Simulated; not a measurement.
# Ba2YCu4O8, PBE +U: a self-consistent calculation at fixed positions

Program: an electronic-structure code (development build), plane waves with its own PAW datasets. The cell matches entry 1559344 of the Crystallography Open Database, at 0.980 times its volume per atom.

## Input

Lengths are in Å, energies in eV and positions fractional. Keys for the starting density, mixing and convergence are left out.

```yaml
crystal:
  lattice:
    - [-3.80867605, 0.0, 0.0]
    - [0.0, -1.92122574, 13.48533578]
    - [0.0, 1.92122574, 13.48533578]
  atoms:
    - { symbol: Ba, position: [0.5, 0.6367, 0.6367] }
    - { symbol: Ba, position: [0.5, 0.3633, 0.3633] }
    - { symbol: "Y", position: [0.5, 0.5, 0.5] }
    - { symbol: Cu, position: [0.0, 0.2123, 0.2123], spin: 1.0 }
    - { symbol: Cu, position: [0.0, 0.7877, 0.7877], spin: 1.0 }
    - { symbol: Cu, position: [0.0, 0.0613, 0.0613], spin: -1.0 }
    - { symbol: Cu, position: [0.0, 0.9387, 0.9387], spin: -1.0 }
    - { symbol: O, position: [0.0, 0.1447, 0.1447] }
    - { symbol: O, position: [0.0, 0.8553, 0.8553] }
    - { symbol: O, position: [0.5, 0.0526, 0.0526] }
    - { symbol: O, position: [0.5, 0.9474, 0.9474] }
    - { symbol: O, position: [0.0, 0.5537, 0.5537] }
    - { symbol: O, position: [0.0, 0.4463, 0.4463] }
    - { symbol: O, position: [0.0, 0.7194, 0.7194] }
    - { symbol: O, position: [0.0, 0.2806, 0.2806] }
kpoints:
  mp_grid: { grid: [5, 5, 5], shift: [0.0, 0.0, 0.0] }
magnetization:
  spin_polarized: true
scf:
  occupations: { method: cold, width: 0.1279 }
hamiltonian:
  pseudopotentials: { kind: paw }
  xc: pbe
  hubbard:
    projectors: all-electron-ortho-atomic
    sites: [{ species: Cu, l: d, u_eff: 3.54 }]
total_charge: -2
basis:
  ecutwfc: 420
```

## Result

- Free energy: -46766.9653 eV per cell, -3117.7977 eV per atom (its zero depends on the PAW datasets)
- Energy extrapolated to zero smearing: -46766.9665 eV per cell
- Valence electrons: 157
- k-points at the start of the run: 63 (the crystal's symmetry wasn't imposed)
- Spin: collinear
- Total spin moment of the cell: about 0.1 μB

Electrons near each atom are the smooth valence density's integral over a sphere (radii in Å: Ba 1.40, Y 1.40, Cu 1.40, O 0.95). The spheres may overlap, only waves up to 11 Å⁻¹ are summed, and the values aren't ionic charges. The spin moments are the program's own, from other spheres that don't overlap.

| Atom | Electrons | Spin moment, μB |
|---|---|---|
| Ba 1 | 7.47 | 0.00 |
| Ba 2 | 7.47 | 0.00 |
| Y 3 | 9.08 | 0.00 |
| Cu 4 | 19.73 | 0.04 |
| Cu 5 | 19.73 | 0.04 |
| Cu 6 | 19.51 | -0.18 |
| Cu 7 | 19.51 | 0.19 |
| O 8 | 5.72 | 0.01 |
| O 9 | 5.72 | 0.01 |
| O 10 | 5.75 | -0.05 |
| O 11 | 5.75 | 0.05 |
| O 12 | 5.75 | -0.05 |
| O 13 | 5.75 | 0.05 |
| O 14 | 5.72 | 0.03 |
| O 15 | 5.72 | 0.03 |

Long-wave Fourier components of the smooth valence density, as its integral over the cell times exp(-iG·r), in electrons:

| h k l | d, Å | Re | Im |
|---|---|---|---|
| 0 1 1 | 13.485 | 6.04 | 0.00 |
| 0 2 2 | 6.743 | 19.5 | 0.00 |
| 0 3 3 | 4.495 | -20.9 | 0.00 |
| 1 0 0 | 3.809 | 67.5 | 0.00 |
| 0 0 1 | 3.804 | 28.2 | 0.00 |
| 0 1 0 | 3.804 | 28.2 | 0.00 |
| 1 1 1 | 3.665 | -22.2 | 0.00 |
| 1 -1 -1 | 3.665 | -22.2 | 0.00 |
| 0 1 2 | 3.533 | -9.84 | 0.00 |
| 0 2 1 | 3.533 | -9.84 | 0.00 |
| 0 4 4 | 3.371 | -38.8 | 0.00 |
| 1 2 2 | 3.316 | 18.6 | 0.00 |
| 1 -2 -2 | 3.316 | 18.6 | 0.00 |
| 0 2 3 | 3.130 | 5.72 | 0.00 |

This state isn't known to be the ground state.
